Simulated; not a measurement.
# Cu2H2, revPBE: a self-consistent calculation at fixed positions

Program: an electronic-structure code (development build), plane waves with its own PAW datasets. The cell is strained, with displaced atoms. It was generated, and needn't be a real material.

## Input

Lengths are in Å, energies in eV and positions fractional. Keys for the starting density, mixing and convergence are left out.

```yaml
crystal:
  lattice:
    - [1.443347, 2.504898, 0.00197]
    - [-1.429753, 2.497049, 0.000975]
    - [0.001588, 0.002712, 4.563549]
  atoms:
    - { symbol: Cu, position: [0.329852, 0.342678, 0.998172] }
    - { symbol: Cu, position: [0.667605, 0.672829, 0.50251] }
    - { symbol: H, position: [0.333195, 0.337101, 0.377923] }
    - { symbol: H, position: [0.667351, 0.672826, 0.89063] }
kpoints:
  mp_grid: { grid: [7, 7, 4], shift: [0.0, 0.0, 0.5] }
magnetization:
  spin_polarized: false
scf:
  occupations: { method: gaussian, width: 0.0182 }
hamiltonian:
  pseudopotentials: { kind: paw }
  xc: revpbe
basis:
  ecutwfc: 420
```

## Result

- Free energy: -13289.0198 eV per cell, -3322.2550 eV per atom (its zero depends on the PAW datasets)
- Energy extrapolated to zero smearing: -13289.0198 eV per cell
- Valence electrons: 40
- k-points at the start of the run: 98
- Spin: not polarised

Electrons near each atom are the smooth valence density's integral over a sphere (radii in Å: Cu 1.40, H 0.66). The spheres may overlap, only waves up to 11 Å⁻¹ are summed, and the values aren't ionic charges.

| Atom | Electrons |
|---|---|
| Cu 1 | 18.63 |
| Cu 2 | 18.58 |
| H 3 | 0.73 |
| H 4 | 0.73 |

Long-wave Fourier components of the smooth valence density, as the integral over the cell of the density times exp(-iG·r), in electrons:

| h k l | d, Å | Re | Im |
|---|---|---|---|
| 0 0 1 | 4.564 | 0.04 | 0.41 |
| 1 1 0 | 2.501 | -13.9 | 0.56 |
| 1 0 0 | 2.497 | -13.5 | -0.10 |
| 0 1 0 | 2.486 | -14.0 | 0.67 |
| 0 0 2 | 2.282 | 25.1 | 0.92 |
| 1 1 1 | 2.194 | 1.43 | 20.2 |
| 1 1 -1 | 2.192 | 0.22 | 20.6 |
| 1 0 1 | 2.192 | -0.46 | -20.8 |
| 1 0 -1 | 2.190 | 0.78 | -20.5 |
| 0 1 -1 | 2.183 | -0.39 | -20.1 |
| 0 1 1 | 2.183 | -1.64 | -20.4 |
| 1 1 2 | 1.687 | -10.4 | 0.09 |
| 1 0 2 | 1.685 | -9.14 | -0.30 |
| 1 1 -2 | 1.685 | -9.42 | 0.62 |

This state isn't known to be the ground state.
